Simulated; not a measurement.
# GdGa2, r2SCAN: a self-consistent calculation at fixed positions

Program: an electronic-structure code (development build), plane waves with its own PAW datasets. The cell matches entry 1522685 of the Crystallography Open Database, at 1.005 times its volume per atom.

## Input

Lengths are in Å, energies in eV and positions fractional. Keys for the starting density, mixing and convergence are left out.

```yaml
crystal:
  lattice:
    - [4.23031761, 0.0, 0.0]
    - [-2.1151588, 3.66356724, 0.0]
    - [0.0, 0.0, 4.14416858]
  atoms:
    - { symbol: Gd, position: [0.0, 0.0, 0.0] }
    - { symbol: Ga, position: [0.3333, 0.6667, 0.5] }
    - { symbol: Ga, position: [0.6666, 0.3333, 0.5] }
kpoints:
  mp_grid: { grid: [5, 5, 4], shift: [0.0, 0.0, 0.5] }
magnetization:
  spin_polarized: false
scf:
  occupations: { method: fermi_dirac }
  lower_state_search: standard
hamiltonian:
  pseudopotentials: { kind: paw }
  xc: r2scan
basis:
  ecutwfc: 500
```

## Result

- Free energy: -16920.9255 eV per cell, -5640.3085 eV per atom (its zero depends on the PAW datasets)
- Energy extrapolated to zero smearing: -16920.8384 eV per cell
- Valence electrons: 44
- k-points at the start of the run: 50 (the crystal's symmetry wasn't imposed)
- Spin: not polarised

Electrons near each atom are the smooth valence density's integral over a sphere (radii in Å: Gd 1.40, Ga 1.40). The spheres may overlap, only waves up to 11 Å⁻¹ are summed, and the values aren't ionic charges.

| Atom | Electrons |
|---|---|
| Gd 1 | 15.79 |
| Ga 2 | 12.35 |
| Ga 3 | 12.35 |

Long-wave Fourier components of the smooth valence density, as its integral over the cell times exp(-iG·r), in electrons:

| h k l | d, Å | Re | Im |
|---|---|---|---|
| 0 0 1 | 4.144 | -7.99 | 0.00 |
| 0 1 0 | 3.664 | 2.07 | 0.00 |
| 1 0 0 | 3.664 | 2.07 | 0.00 |
| 1 -1 0 | 3.664 | 2.07 | 0.00 |
| 0 1 1 | 2.745 | 18.4 | 0.00 |
| 0 1 -1 | 2.745 | 18.4 | 0.00 |
| 1 0 1 | 2.745 | 18.4 | 0.00 |
| 1 0 -1 | 2.745 | 18.4 | 0.00 |
| 1 -1 1 | 2.745 | 18.4 | 0.00 |
| 1 -1 -1 | 2.745 | 18.4 | 0.00 |
| 1 1 0 | 2.115 | 21.6 | 0.00 |
| 1 -2 0 | 2.115 | 21.6 | 0.00 |
| 2 -1 0 | 2.115 | 21.6 | 0.01 |
| 0 0 2 | 2.072 | 21.2 | 0.00 |

This state isn't known to be the ground state.
